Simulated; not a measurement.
# NClSr2, a composed functional: a self-consistent calculation at fixed positions

Program: an electronic-structure code (development build), plane waves with its own PAW datasets. The cell matches entry 1528370 of the Crystallography Open Database, at 0.993 times its volume per atom.

## Input

Lengths are in Å, energies in eV and positions fractional. Keys for the starting density, mixing and convergence are left out.

```yaml
crystal:
  lattice:
    - [1.939433, 3.35919, 0.0]
    - [-1.939433, 3.35919, 0.0]
    - [0.0, -2.23946, 6.948463]
  atoms:
    - { symbol: "N", position: [0.5, 0.5, 0.5] }
    - { symbol: Cl, position: [0.0, 0.0, 0.0] }
    - { symbol: Sr, position: [0.2308, 0.2308, 0.6924] }
    - { symbol: Sr, position: [0.7692, 0.7692, 0.3076] }
kpoints:
  mp_grid: { grid: [3, 3, 2], shift: [0, 0, 0] }
magnetization:
  spin_polarized: false
scf:
  occupations: { method: fermi_dirac, width: 0.0999 }
hamiltonian:
  pseudopotentials: { kind: paw }
  xc:
    exchange: pbe
    correlation: pbe
    exx: { coeff: 0.257, omega: 0.124 }
basis:
  ecutwfc: 420
```

## Result

The hybrid ran on the mesh above. Its free energy and density were then corrected to a 5×5×3 mesh, by adding the change that a PBE run showed between the two meshes.

- Free energy: -8563.6005 eV per cell, -2140.9001 eV per atom (its zero depends on the PAW datasets)
- Valence electrons: 32
- k-points at the start of the run: 8
- Spin: not polarised

Electrons near each atom are the smooth valence density's integral over a sphere (radii in Å: N 1.02, Cl 1.28, Sr 1.40). The spheres may overlap, only waves up to 11 Å⁻¹ are summed, and the values aren't ionic charges.

| Atom | Electrons |
|---|---|
| N 1 | 4.72 |
| Cl 2 | 6.28 |
| Sr 3 | 8.12 |
| Sr 4 | 8.12 |

Long-wave Fourier components of the smooth valence density, as its integral over the cell times exp(-iG·r), in electrons:

| h k l | d, Å | Re | Im |
|---|---|---|---|
| 0 0 1 | 6.949 | -4.72 | 0.00 |
| 0 0 2 | 3.474 | 0.14 | 0.00 |
| 0 1 0 | 3.316 | 1.33 | 0.00 |
| 1 0 0 | 3.316 | 1.33 | 0.00 |
| 1 1 -1 | 3.316 | 1.33 | 0.00 |
| 0 1 -1 | 3.197 | -2.07 | 0.00 |
| 1 0 -1 | 3.197 | -2.07 | 0.00 |
| 1 1 0 | 3.197 | -2.07 | 0.00 |
| 0 1 1 | 2.824 | 14.4 | 0.00 |
| 1 0 1 | 2.824 | 14.4 | 0.00 |
| 1 1 -2 | 2.824 | 14.4 | 0.00 |
| 0 1 -2 | 2.616 | 4.16 | 0.00 |
| 1 0 -2 | 2.616 | 4.16 | 0.00 |
| 1 1 1 | 2.616 | 4.16 | 0.00 |

This state isn't known to be the ground state.
